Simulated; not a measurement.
# VFe, a composed functional: a self-consistent calculation at fixed positions

Program: an electronic-structure code (development build), plane waves with its own PAW datasets. The cell is strained, with displaced atoms. It was generated, and needn't be a real material.

## Input

Lengths are in Å, energies in eV and positions fractional. Keys for the starting density, mixing and convergence are left out.

```yaml
crystal:
  lattice:
    - [2.975351, 0.014317, -0.019519]
    - [0.014317, 3.011946, 0.073253]
    - [-0.019519, 0.073253, 2.848058]
  atoms:
    - { symbol: V, position: [0.488117, 0.48309, 0.478607], spin: 2.0 }
    - { symbol: Fe, position: [0.973004, 0.035703, 0.945398], spin: 4.0 }
kpoints:
  mp_grid: { grid: [6, 6, 6], shift: [0, 0, 0] }
magnetization:
  spin_polarized: true
scf:
  occupations: { method: fermi_dirac }
hamiltonian:
  pseudopotentials: { kind: paw }
  xc:
    exchange: pbe
    correlation: pbe
    exx: [{ coeff: 0.264, omega: 0.609 }, { coeff: 0.033 }]
basis:
  ecutwfc: 420
```

## Result

- Free energy: -7390.3807 eV per cell, -3695.1904 eV per atom (its zero depends on the PAW datasets)
- Energy extrapolated to zero smearing: -7390.3605 eV per cell
- Valence electrons: 29
- k-points at the start of the run: 112
- Spin: collinear
- Total spin moment of the cell: about 0.7 μB

Electrons near each atom are the smooth valence density's integral over a sphere (radii in Å: V 1.40, Fe 1.40). The spheres may overlap, only waves up to 11 Å⁻¹ are summed, and the values aren't ionic charges. The spin moments are the program's own, from other spheres that don't overlap.

| Atom | Electrons | Spin moment, μB |
|---|---|---|
| V 1 | 12.51 | -1.66 |
| Fe 2 | 15.95 | 2.92 |

Long-wave Fourier components of the smooth valence density, as the integral over the cell of the density times exp(-iG·r), in electrons:

| h k l | d, Å | Re | Im |
|---|---|---|---|
| 0 1 0 | 3.009 | 2.84 | -3.46 |
| 1 0 0 | 2.975 | 2.93 | 1.31 |
| 0 0 1 | 2.845 | 2.48 | 2.67 |
| 1 1 0 | 2.126 | 14.8 | 0.60 |
| 0 1 1 | 2.121 | 14.6 | 2.48 |
| 1 -1 0 | 2.105 | 14.0 | 3.17 |
| 1 0 -1 | 2.071 | 14.4 | -1.84 |
| 1 0 1 | 2.042 | 13.1 | 5.37 |
| 0 1 -1 | 2.018 | 12.8 | -4.67 |
| 1 -1 -1 | 1.730 | 2.47 | 1.14 |
| 1 1 1 | 1.724 | 2.35 | 0.57 |
| 1 1 -1 | 1.683 | 1.82 | -2.87 |
| 1 -1 1 | 1.657 | 0.59 | 4.06 |
| 0 2 0 | 1.504 | 8.96 | -1.79 |

This state isn't known to be the ground state.
